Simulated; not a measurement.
# K2Sn2Sb2, a composed functional: a self-consistent calculation at fixed positions

Program: an electronic-structure code (development build), plane waves with its own PAW datasets. The cell matches entry 1008470 of the Crystallography Open Database, at 1.001 times its volume per atom.

## Input

Lengths are in Å, energies in eV and positions fractional. Keys for the starting density, mixing and convergence are left out.

```yaml
crystal:
  lattice:
    - [2.175523, 3.768116, 0.0]
    - [-2.175523, 3.768116, 0.0]
    - [0.0, 0.0, 13.14416]
  atoms:
    - { symbol: K, position: [0.3333, 0.3334, 0.7018] }
    - { symbol: K, position: [0.6666, 0.6667, 0.2018] }
    - { symbol: Sn, position: [0.0, 0.0, 0.0] }
    - { symbol: Sn, position: [0.0, 0.0, 0.5] }
    - { symbol: Sb, position: [0.3333, 0.3334, 0.3923] }
    - { symbol: Sb, position: [0.6666, 0.6667, 0.8923] }
kpoints:
  mp_grid: { grid: [5, 5, 2], shift: [0.0, 0.0, 0.5] }
magnetization:
  spin_polarized: false
scf:
  occupations: { method: gaussian, width: 0.0168 }
  lower_state_search: "off"
hamiltonian:
  pseudopotentials: { kind: paw }
  xc: { exchange: { rpw86: 0.5, b88: 0.5 }, correlation: vwn5 }
basis:
  ecutwfc: 420
```

## Result

- Free energy: -28532.0667 eV per cell, -4755.3444 eV per atom (its zero depends on the PAW datasets)
- Energy extrapolated to zero smearing: -28532.0667 eV per cell
- Valence electrons: 76
- k-points at the start of the run: 15
- Spin: not polarised

Electrons near each atom are the smooth valence density's integral over a sphere (radii in Å: K 1.40, Sn 1.40, Sb 1.40). The spheres may overlap, only waves up to 11 Å⁻¹ are summed, and the values aren't ionic charges.

| Atom | Electrons |
|---|---|
| K 1 | 7.84 |
| K 2 | 7.84 |
| Sn 3 | 12.28 |
| Sn 4 | 12.28 |
| Sb 5 | 13.23 |
| Sb 6 | 13.23 |

Long-wave Fourier components of the smooth valence density, as its integral over the cell times exp(-iG·r), in electrons:

| h k l | d, Å | Re | Im |
|---|---|---|---|
| 0 0 2 | 6.572 | 17.6 | 17.1 |
| 0 1 0 | 3.768 | 2.94 | 0.01 |
| 1 0 0 | 3.768 | 2.94 | -0.01 |
| 1 1 0 | 3.768 | 2.95 | 0.00 |
| 0 1 1 | 3.622 | -1.56 | 17.0 |
| 0 1 -1 | 3.622 | 1.57 | 17.0 |
| 1 0 1 | 3.622 | -1.57 | 17.0 |
| 1 0 -1 | 3.622 | 1.56 | 17.0 |
| 1 1 1 | 3.622 | 1.56 | -17.0 |
| 1 1 -1 | 3.622 | -1.56 | -17.0 |
| 0 0 4 | 3.286 | 3.96 | 17.9 |
| 0 1 2 | 3.269 | 20.0 | -6.41 |
| 0 1 -2 | 3.269 | 20.0 | 6.41 |
| 1 0 2 | 3.269 | 20.0 | -6.41 |

This state isn't known to be the ground state.
